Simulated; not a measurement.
# Ti2Se, a composed functional: a self-consistent calculation at fixed positions

Program: an electronic-structure code (development build), plane waves with its own PAW datasets. The cell is a known structure type with other elements put in, then strained and with its atoms displaced. It was generated, and needn't be a real material.

## Input

Lengths are in Å, energies in eV and positions fractional. Keys for the starting density, mixing and convergence are left out.

```yaml
crystal:
  lattice:
    - [0.004387, 3.32333, 3.322912]
    - [3.326713, -0.003036, 3.330335]
    - [3.31684, 3.320881, 0.006837]
  atoms:
    - { symbol: Ti, position: [0.348472, 0.193147, 0.241255], spin: 1.0 }
    - { symbol: Ti, position: [0.760107, 0.719538, 0.721071], spin: 1.0 }
    - { symbol: Se, position: [0.007299, 0.93093, 0.094487], spin: 0.0 }
kpoints:
  mp_grid: { grid: [5, 5, 5], shift: [0, 0, 0] }
magnetization:
  spin_polarized: true
scf:
  occupations: { method: fermi_dirac }
hamiltonian:
  pseudopotentials: { kind: paw }
  xc:
    exchange: hjs_pbesol
    correlation: pbesol
    exx: { coeff: 0.254, omega: 0.292 }
basis:
  ecutwfc: 420
```

## Result

- Free energy: -10400.2386 eV per cell, -3466.7462 eV per atom (its zero depends on the PAW datasets)
- Energy extrapolated to zero smearing: -10400.2264 eV per cell
- Valence electrons: 40
- k-points at the start of the run: 63
- Spin: collinear
- Total spin moment of the cell: about 0.0 μB

Electrons near each atom are the smooth valence density's integral over a sphere (radii in Å: Ti 1.40, Se 1.40). The spheres may overlap, only waves up to 11 Å⁻¹ are summed, and the values aren't ionic charges. The spin moments are the program's own, from other spheres that don't overlap.

| Atom | Electrons | Spin moment, μB |
|---|---|---|
| Ti 1 | 10.61 | 1.31 |
| Ti 2 | 10.68 | -1.24 |
| Se 3 | 15.18 | 0.00 |

Long-wave Fourier components of the smooth valence density, as its integral over the cell times exp(-iG·r), in electrons:

| h k l | d, Å | Re | Im |
|---|---|---|---|
| 0 1 0 | 3.844 | 12.6 | 5.61 |
| 1 1 1 | 3.839 | 16.6 | -2.30 |
| 1 0 0 | 3.833 | 7.86 | 1.06 |
| 0 0 1 | 3.829 | 9.10 | -7.06 |
| 1 0 1 | 3.324 | -5.02 | -3.76 |
| 1 1 0 | 3.323 | -4.54 | 5.51 |
| 0 1 1 | 3.320 | -2.95 | -7.92 |
| 1 2 1 | 2.354 | 19.8 | 5.77 |
| 1 -1 0 | 2.351 | 17.0 | -10.5 |
| 0 1 -1 | 2.350 | 16.1 | 9.50 |
| 2 1 1 | 2.350 | 18.4 | -5.12 |
| 1 1 2 | 2.347 | 17.2 | -4.56 |
| 1 0 -1 | 2.344 | 17.9 | -0.38 |
| 1 2 0 | 2.006 | 6.26 | 5.96 |

This state isn't known to be the ground state.
